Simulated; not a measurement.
# N4C4Na4S4, a composed functional: a self-consistent calculation at fixed positions

Program: an electronic-structure code (development build), plane waves with its own PAW datasets. The cell is a slab in vacuum. It was generated, and needn't be a real material.

## Input

Lengths are in Å, energies in eV and positions fractional. Keys for the starting density, mixing and convergence are left out.

```yaml
crystal:
  lattice:
    - [4.159397, 0.0, 0.0]
    - [0.004958, 5.624878, 0.0]
    - [0.0, 0.0, 29.11042453]
  atoms:
    - { symbol: "N", position: [0.297625, 0.671895, 0.41078478] }
    - { symbol: "N", position: [0.386376, 0.702261, 0.65017838] }
    - { symbol: "N", position: [0.788409, 0.266953, 0.34889552] }
    - { symbol: "N", position: [0.858315, 0.133553, 0.58936009] }
    - { symbol: C, position: [0.309908, 0.843094, 0.43256467] }
    - { symbol: C, position: [0.396595, 0.518664, 0.67239015] }
    - { symbol: C, position: [0.784644, 0.097087, 0.324661] }
    - { symbol: C, position: [0.861777, 0.314389, 0.56387488] }
    - { symbol: Na, position: [0.358319, 0.870516, 0.56904729] }
    - { symbol: Na, position: [0.282625, 0.536046, 0.32905769] }
    - { symbol: Na, position: [0.895366, 0.965867, 0.67015467] }
    - { symbol: Na, position: [0.812086, 0.399238, 0.43099764] }
    - { symbol: S, position: [0.330364, 0.06886, 0.47056785] }
    - { symbol: S, position: [0.404991, 0.276921, 0.70800838] }
    - { symbol: S, position: [0.763495, 0.881088, 0.29199162] }
    - { symbol: S, position: [0.854373, 0.550512, 0.53108905] }
kpoints:
  mp_grid: { grid: [4, 3, 1], shift: [0.0, 0.0, 0.0] }
magnetization:
  spin_polarized: false
scf:
  occupations: { method: gaussian, width: 0.089 }
  lower_state_search: "off"
hamiltonian:
  pseudopotentials: { kind: paw }
  xc: { exchange: { slater: 0.25, rpw86: 0.75 }, correlation: pbe }
efield:
  axis: 3
  dipole_correction: true
  amplitude: -0.287
basis:
  ecutwfc: 420
```

## Result

- Free energy: -12081.6714 eV per cell, -755.1045 eV per atom (its zero depends on the PAW datasets)
- Energy extrapolated to zero smearing: -12081.6714 eV per cell
- Valence electrons: 96
- k-points at the start of the run: 7
- Spin: not polarised

Electrons near each atom are the smooth valence density's integral over a sphere (radii in Å: N 1.02, C 1.06, Na 1.40, S 1.32). The spheres may overlap, only waves up to 11 Å⁻¹ are summed, and the values aren't ionic charges.

| Atom | Electrons |
|---|---|
| N 1 | 5.35 |
| N 2 | 5.19 |
| N 3 | 5.29 |
| N 4 | 5.10 |
| C 5 | 4.84 |
| C 6 | 4.55 |
| C 7 | 4.95 |
| C 8 | 4.52 |
| Na 9 | 8.22 |
| Na 10 | 8.19 |
| Na 11 | 8.21 |
| Na 12 | 8.21 |
| S 13 | 5.55 |
| S 14 | 5.50 |
| S 15 | 5.82 |
| S 16 | 5.63 |

Long-wave Fourier components of the smooth valence density, as its integral over the cell times exp(-iG·r), in electrons:

| h k l | d, Å | Re | Im |
|---|---|---|---|
| 0 0 1 | 29.110 | -64.8 | -0.03 |
| 0 0 2 | 14.555 | 4.59 | -0.15 |
| 0 0 3 | 9.704 | 26.4 | 0.42 |
| 0 0 4 | 7.278 | -13.4 | -0.42 |
| 0 0 5 | 5.822 | -8.45 | 0.04 |
| 0 1 0 | 5.625 | 0.66 | 1.08 |
| 0 1 1 | 5.523 | 0.22 | 6.93 |
| 0 1 -1 | 5.523 | 0.61 | -9.29 |
| 0 1 2 | 5.247 | 3.12 | -12.7 |
| 0 1 -2 | 5.247 | -6.07 | 14.0 |
| 0 1 3 | 4.866 | -6.97 | 12.6 |
| 0 1 -3 | 4.866 | 6.87 | -10.0 |
| 0 0 6 | 4.852 | 5.66 | 0.27 |
| 0 1 4 | 4.450 | 2.91 | -4.86 |

This state isn't known to be the ground state.
